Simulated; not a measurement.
# Cd4Ir4Pr4, revPBE +U: a self-consistent calculation at fixed positions

Program: an electronic-structure code (development build), plane waves with its own PAW datasets. The cell is a known structure type with other elements put in, then strained and with its atoms displaced. It was generated, and needn't be a real material.

## Input

Lengths are in Å, energies in eV and positions fractional. Keys for the starting density, mixing and convergence are left out.

```yaml
crystal:
  lattice:
    - [7.571745, -0.031673, -0.050172]
    - [-0.018258, 4.323835, 0.060477]
    - [-0.060451, 0.126408, 9.128659]
  atoms:
    - { symbol: Cd, position: [0.244325, 0.18994, 0.370852] }
    - { symbol: Cd, position: [0.263968, 0.79758, 0.870837] }
    - { symbol: Cd, position: [0.723484, 0.252989, 0.107291] }
    - { symbol: Cd, position: [0.735172, 0.752057, 0.634587] }
    - { symbol: Ir, position: [0.148738, 0.328656, 0.063258] }
    - { symbol: Ir, position: [0.335338, 0.700271, 0.565405] }
    - { symbol: Ir, position: [0.645034, 0.232243, 0.417897] }
    - { symbol: Ir, position: [0.868574, 0.759888, 0.928262] }
    - { symbol: Pr, position: [0.034917, 0.197413, 0.711147] }
    - { symbol: Pr, position: [0.495672, 0.741068, 0.158845] }
    - { symbol: Pr, position: [0.569678, 0.275489, 0.841519] }
    - { symbol: Pr, position: [0.962751, 0.737359, 0.328552] }
kpoints:
  mp_grid: { grid: [3, 4, 2], shift: [0.0, 0.0, 0.5] }
magnetization:
  spin_polarized: false
scf:
  occupations: { method: fermi_dirac, width: 0.12 }
hamiltonian:
  pseudopotentials: { kind: paw }
  xc: revpbe
  hubbard:
    projectors: all-electron-ortho-atomic
    sites:
      - { species: Ir, l: d, u_eff: 2.49 }
      - { species: Pr, l: f, u_eff: 4.86 }
basis:
  ecutwfc: 420
```

## Result

- Free energy: -108570.7309 eV per cell, -9047.5609 eV per atom (its zero depends on the PAW datasets)
- Energy extrapolated to zero smearing: -108570.5170 eV per cell
- Valence electrons: 200
- k-points at the start of the run: 12
- Spin: not polarised

Electrons near each atom are the smooth valence density's integral over a sphere (radii in Å: Cd 1.40, Ir 1.40, Pr 1.40). The spheres may overlap, only waves up to 11 Å⁻¹ are summed, and the values aren't ionic charges.

| Atom | Electrons |
|---|---|
| Cd 1 | 18.83 |
| Cd 2 | 18.91 |
| Cd 3 | 19.05 |
| Cd 4 | 18.83 |
| Ir 5 | 15.71 |
| Ir 6 | 15.70 |
| Ir 7 | 15.70 |
| Ir 8 | 15.81 |
| Pr 9 | 10.35 |
| Pr 10 | 10.38 |
| Pr 11 | 10.42 |
| Pr 12 | 10.27 |

Eigenvalues of the Hubbard occupation matrices (for one spin):

- Ir 5 5d: 0.81 0.82 0.83 0.86 0.88
- Ir 6 5d: 0.82 0.83 0.85 0.87 0.88
- Ir 7 5d: 0.82 0.84 0.85 0.85 0.86
- Ir 8 5d: 0.80 0.83 0.84 0.85 0.86
- Pr 9 4f: 0.00 0.01 0.01 0.01 0.01 0.01 0.99
- Pr 10 4f: 0.00 0.01 0.01 0.01 0.01 0.01 0.99
- Pr 11 4f: 0.00 0.01 0.01 0.01 0.01 0.01 0.99
- Pr 12 4f: 0.00 0.00 0.01 0.01 0.01 0.01 1.00

Long-wave Fourier components of the smooth valence density, as its integral over the cell times exp(-iG·r), in electrons:

| h k l | d, Å | Re | Im |
|---|---|---|---|
| 0 0 1 | 9.125 | 7.13 | 2.67 |
| 1 0 0 | 7.571 | -3.04 | 2.13 |
| 1 0 -1 | 5.864 | 12.3 | 0.74 |
| 1 0 1 | 5.790 | 11.3 | 7.06 |
| 0 0 2 | 4.563 | 14.4 | 6.31 |
| 0 1 0 | 4.322 | 2.96 | 1.87 |
| 0 1 1 | 3.949 | -41.9 | -0.96 |
| 1 0 -2 | 3.931 | -28.3 | -7.14 |
| 1 0 2 | 3.885 | 22.5 | 4.77 |
| 0 1 -1 | 3.865 | 32.2 | -5.29 |
| 2 0 0 | 3.785 | -48.6 | -12.0 |
| 1 -1 0 | 3.767 | -1.03 | -4.19 |
| 1 1 0 | 3.741 | 3.45 | 0.33 |
| 1 -1 -1 | 3.520 | -11.0 | -3.73 |

This state isn't known to be the ground state.
